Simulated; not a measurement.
# Mg4Ce4, a composed functional: a self-consistent calculation at fixed positions

Program: an electronic-structure code (development build), plane waves with its own PAW datasets. The cell is strained, with displaced atoms. It was generated, and needn't be a real material.

## Input

Lengths are in Å, energies in eV and positions fractional. Keys for the starting density, mixing and convergence are left out.

```yaml
crystal:
  lattice:
    - [7.762384, 3.97022, -0.207749]
    - [-0.02756, 7.995559, -0.366483]
    - [-0.012254, -0.183242, 4.107332]
  atoms:
    - { symbol: Mg, position: [0.976205, 0.059738, 0.011617] }
    - { symbol: Mg, position: [0.988661, 0.499862, 0.971002] }
    - { symbol: Mg, position: [0.515063, 0.232861, 0.909595] }
    - { symbol: Mg, position: [0.509261, 0.718613, 0.031617] }
    - { symbol: Ce, position: [0.233768, 0.107687, 0.436665] }
    - { symbol: Ce, position: [0.265806, 0.606007, 0.506479] }
    - { symbol: Ce, position: [0.724168, 0.348153, 0.463684] }
    - { symbol: Ce, position: [0.770407, 0.864089, 0.469605] }
kpoints:
  mp_grid: { grid: [3, 3, 5], shift: [0.0, 0.0, 0.5] }
magnetization:
  spin_polarized: false
scf:
  occupations: { method: fermi_dirac }
  lower_state_search: "off"
hamiltonian:
  pseudopotentials: { kind: paw }
  xc: { exchange: pbe, correlation: pbe }
basis:
  ecutwfc: 420
```

## Result

- Free energy: -33995.7927 eV per cell, -4249.4741 eV per atom (its zero depends on the PAW datasets)
- Energy extrapolated to zero smearing: -33995.1915 eV per cell
- Valence electrons: 88
- k-points at the start of the run: 23
- Spin: not polarised

Electrons near each atom are the smooth valence density's integral over a sphere (radii in Å: Mg 1.40, Ce 1.40). The spheres may overlap, only waves up to 11 Å⁻¹ are summed, and the values aren't ionic charges.

| Atom | Electrons |
|---|---|
| Mg 1 | 8.99 |
| Mg 2 | 8.85 |
| Mg 3 | 8.94 |
| Mg 4 | 8.89 |
| Ce 5 | 9.28 |
| Ce 6 | 9.27 |
| Ce 7 | 9.35 |
| Ce 8 | 9.27 |

Long-wave Fourier components of the smooth valence density, as its integral over the cell times exp(-iG·r), in electrons:

| h k l | d, Å | Re | Im |
|---|---|---|---|
| 1 0 0 | 7.776 | -0.39 | 3.40 |
| 0 1 0 | 7.115 | -0.74 | -4.25 |
| 1 1 0 | 7.072 | 4.80 | -0.77 |
| 1 -1 0 | 4.361 | 1.43 | 3.34 |
| 2 1 0 | 4.331 | -6.99 | -1.17 |
| 0 0 1 | 4.095 | 4.07 | -1.66 |
| 1 2 0 | 3.986 | 4.61 | -6.70 |
| 2 0 0 | 3.888 | 5.98 | 0.58 |
| 1 1 -1 | 3.679 | 5.99 | -3.55 |
| 0 1 -1 | 3.674 | -4.81 | 1.43 |
| 1 0 -1 | 3.633 | 1.30 | 4.58 |
| 1 0 1 | 3.613 | 1.47 | 0.55 |
| 0 2 0 | 3.558 | -1.40 | -9.87 |
| 2 2 0 | 3.536 | -0.26 | -3.80 |

This state isn't known to be the ground state.
